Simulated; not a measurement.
# GdPd3BH4S2, r2SCAN: a self-consistent calculation at fixed positions

Program: an electronic-structure code (development build), plane waves with its own PAW datasets. The cell is a stack of two films. It was generated, and needn't be a real material.

## Input

Lengths are in Å, energies in eV and positions fractional. Keys for the starting density, mixing and convergence are left out.

```yaml
crystal:
  lattice:
    - [4.223104, 0.003752, 0.01158]
    - [0.003752, 4.236917, 0.005238]
    - [0.030626, 0.013852, 11.181672]
  atoms:
    - { symbol: Gd, position: [0.706447, 0.000722, 0.090886] }
    - { symbol: Pd, position: [0.206431, 0.034609, 0.288478] }
    - { symbol: Pd, position: [0.227096, 0.533624, 0.094298] }
    - { symbol: Pd, position: [0.718689, 0.524033, 0.288762] }
    - { symbol: B, position: [0.166725, 0.521492, 0.295406] }
    - { symbol: H, position: [0.255746, 0.713474, 0.632447] }
    - { symbol: H, position: [0.770991, 0.198058, 0.878106] }
    - { symbol: H, position: [0.75924, 0.209711, 0.634182] }
    - { symbol: H, position: [0.259127, 0.710103, 0.89939] }
    - { symbol: S, position: [0.718738, 0.685802, 0.495026] }
    - { symbol: S, position: [0.273812, 0.215957, 0.755754] }
kpoints:
  mp_grid: { grid: [4, 4, 2], shift: [0.0, 0.5, 0.5] }
magnetization:
  spin_polarized: false
scf:
  occupations: { method: fermi_dirac }
  lower_state_search: standard
hamiltonian:
  pseudopotentials: { kind: paw }
  xc: r2scan
basis:
  ecutwfc: 500
```

## Result

- Free energy: -32319.6433 eV per cell, -2938.1494 eV per atom (its zero depends on the PAW datasets)
- Energy extrapolated to zero smearing: -32319.5149 eV per cell
- Valence electrons: 91
- k-points at the start of the run: 16
- Spin: not polarised

Electrons near each atom are the smooth valence density's integral over a sphere (radii in Å: Gd 1.40, Pd 1.40, B 1.15, H 0.66, S 1.32). The spheres may overlap, only waves up to 11 Å⁻¹ are summed, and the values aren't ionic charges.

| Atom | Electrons |
|---|---|
| Gd 1 | 15.79 |
| Pd 2 | 17.36 |
| Pd 3 | 17.28 |
| Pd 4 | 17.55 |
| B 5 | 3.02 |
| H 6 | 0.37 |
| H 7 | 0.47 |
| H 8 | 0.38 |
| H 9 | 0.46 |
| S 10 | 4.95 |
| S 11 | 4.75 |

Long-wave Fourier components of the smooth valence density, as its integral over the cell times exp(-iG·r), in electrons:

| h k l | d, Å | Re | Im |
|---|---|---|---|
| 0 0 1 | 11.181 | 14.3 | -47.1 |
| 0 0 2 | 5.591 | -17.5 | -11.5 |
| 0 1 0 | 4.237 | -3.54 | 2.13 |
| 1 0 0 | 4.223 | -0.72 | -2.92 |
| 0 1 1 | 3.965 | 6.13 | 2.58 |
| 0 1 -1 | 3.959 | -3.18 | -4.27 |
| 1 0 1 | 3.958 | 0.26 | -6.22 |
| 1 0 -1 | 3.943 | -2.28 | -2.94 |
| 0 0 3 | 3.727 | 10.8 | -5.72 |
| 0 1 2 | 3.381 | 2.36 | 7.56 |
| 1 0 2 | 3.379 | -3.37 | 8.51 |
| 0 1 -2 | 3.373 | -3.22 | 7.33 |
| 1 0 -2 | 3.361 | -1.24 | 4.48 |
| 1 1 0 | 2.994 | -3.57 | -1.43 |

This state isn't known to be the ground state.
